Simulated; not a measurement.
# BaF6Cr, r2SCAN: a self-consistent calculation at fixed positions

Program: an electronic-structure code (development build), plane waves with its own PAW datasets. The cell is strained, with displaced atoms. It was generated, and needn't be a real material.

## Input

Lengths are in Å, energies in eV and positions fractional. Keys for the starting density, mixing and convergence are left out.

```yaml
crystal:
  lattice:
    - [3.672708, 2.139567, 2.340353]
    - [-3.726728, 2.161453, 2.404091]
    - [-0.008057, -4.385921, 2.447716]
  atoms:
    - { symbol: Ba, position: [0.465317, 0.48246, 0.451441] }
    - { symbol: F, position: [0.252573, 0.870229, 0.241002] }
    - { symbol: F, position: [0.269722, 0.268518, 0.886354] }
    - { symbol: F, position: [0.923881, 0.260602, 0.282839] }
    - { symbol: F, position: [0.797393, 0.1065, 0.774117] }
    - { symbol: F, position: [0.095328, 0.768149, 0.723433] }
    - { symbol: F, position: [0.724122, 0.740921, 0.098498] }
    - { symbol: Cr, position: [0.010473, 0.985726, 0.000746] }
kpoints:
  mp_grid: { grid: [4, 4, 4], shift: [0.0, 0.0, 0.5] }
magnetization:
  spin_polarized: false
scf:
  occupations: { method: gaussian, width: 0.0969 }
  lower_state_search: "off"
hamiltonian:
  pseudopotentials: { kind: paw }
  xc: r2scan
basis:
  ecutwfc: 500
```

## Result

- Free energy: -14212.7780 eV per cell, -1776.5973 eV per atom (its zero depends on the PAW datasets)
- Energy extrapolated to zero smearing: -14212.7355 eV per cell
- Valence electrons: 66
- k-points at the start of the run: 32
- Spin: not polarised

Electrons near each atom are the smooth valence density's integral over a sphere (radii in Å: Ba 1.40, F 0.96, Cr 1.40). The spheres may overlap, only waves up to 11 Å⁻¹ are summed, and the values aren't ionic charges.

| Atom | Electrons |
|---|---|
| Ba 1 | 7.29 |
| F 2 | 6.77 |
| F 3 | 6.72 |
| F 4 | 6.73 |
| F 5 | 6.80 |
| F 6 | 6.76 |
| F 7 | 6.72 |
| Cr 8 | 15.63 |

Long-wave Fourier components of the smooth valence density, as its integral over the cell times exp(-iG·r), in electrons:

| h k l | d, Å | Re | Im |
|---|---|---|---|
| 0 0 1 | 4.893 | 14.6 | -1.50 |
| 0 1 0 | 4.812 | 13.8 | 0.98 |
| 1 0 0 | 4.727 | 16.3 | -3.06 |
| 0 1 -1 | 3.764 | 11.4 | -1.02 |
| 1 0 -1 | 3.744 | 10.0 | -1.76 |
| 1 -1 0 | 3.699 | 14.3 | 0.89 |
| 0 1 1 | 3.173 | 16.3 | 3.87 |
| 1 0 1 | 3.136 | 11.4 | 3.44 |
| 1 1 0 | 3.119 | 16.3 | -0.12 |
| 1 -1 -1 | 2.961 | 13.6 | -2.64 |
| 1 1 -1 | 2.949 | 14.5 | -0.70 |
| 1 -1 1 | 2.941 | 15.9 | 0.83 |
| 0 0 2 | 2.447 | -6.40 | 2.68 |
| 0 2 0 | 2.406 | -8.22 | 4.27 |

This state isn't known to be the ground state.
